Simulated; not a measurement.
# BaTiO3, r2SCANh: a self-consistent calculation at fixed positions

Program: an electronic-structure code (development build), plane waves with its own PAW datasets. The cell matches entry 9016152 of the Crystallography Open Database, at 0.961 times its volume per atom.

## Input

Lengths are in Å, energies in eV and positions fractional. Keys for the starting density, mixing and convergence are left out.

```yaml
crystal:
  lattice:
    - [3.95186476, 0.0, 0.0]
    - [0.01124113, 3.95184502, 0.0]
    - [0.01124113, 0.01121152, 3.95183515]
  atoms:
    - { symbol: Ba, position: [0.0, 0.0, 0.0] }
    - { symbol: Ti, position: [0.4845, 0.4845, 0.4845], spin: 1.0 }
    - { symbol: O, position: [0.5086, 0.5086, 0.0175] }
    - { symbol: O, position: [0.0175, 0.5086, 0.5086] }
    - { symbol: O, position: [0.5086, 0.0175, 0.5086] }
kpoints:
  mp_grid: { grid: [3, 3, 3], shift: [0, 0, 0] }
magnetization:
  spin_polarized: true
scf:
  occupations: { method: fermi_dirac, width: 0.0124 }
hamiltonian:
  pseudopotentials: { kind: paw }
  xc: r2scanh
basis:
  ecutwfc: 500
```

## Result

The hybrid ran on the mesh above. Its free energy and density were then corrected to a 5×5×5 mesh, by adding the change that an r2SCAN run showed between the two meshes.

- Free energy: -10182.7753 eV per cell, -2036.5551 eV per atom (its zero depends on the PAW datasets)
- Valence electrons: 40
- k-points at the start of the run: 6
- Spin: collinear, with every site's spin moment under 0.01 μB

Electrons near each atom are the smooth valence density's integral over a sphere (radii in Å: Ba 1.40, Ti 1.40, O 0.95). The spheres may overlap, only waves up to 11 Å⁻¹ are summed, and the values aren't ionic charges.

| Atom | Electrons |
|---|---|
| Ba 1 | 7.46 |
| Ti 2 | 12.10 |
| O 3 | 5.80 |
| O 4 | 5.80 |
| O 5 | 5.80 |

Long-wave Fourier components of the smooth valence density, as its integral over the cell times exp(-iG·r), in electrons:

| h k l | d, Å | Re | Im |
|---|---|---|---|
| 0 1 0 | 3.952 | -8.49 | -0.86 |
| 0 0 1 | 3.952 | -8.49 | -0.86 |
| 1 0 0 | 3.952 | -8.49 | -0.86 |
| 0 1 1 | 2.798 | 5.34 | 2.31 |
| 1 0 1 | 2.798 | 5.34 | 2.31 |
| 1 1 0 | 2.798 | 5.34 | 2.31 |
| 0 1 -1 | 2.790 | 5.35 | 0.00 |
| 1 -1 0 | 2.790 | 5.35 | 0.00 |
| 1 0 -1 | 2.790 | 5.35 | 0.00 |
| 1 1 1 | 2.288 | 7.01 | -4.03 |
| 1 -1 1 | 2.279 | 6.98 | -1.35 |
| 1 -1 -1 | 2.279 | 6.98 | 1.35 |
| 1 1 -1 | 2.279 | 6.98 | -1.35 |
| 0 2 0 | 1.976 | 14.4 | -0.44 |

This state isn't known to be the ground state. A hybrid can settle in a wrong state on a partly filled d or f shell, so these values are doubtful.
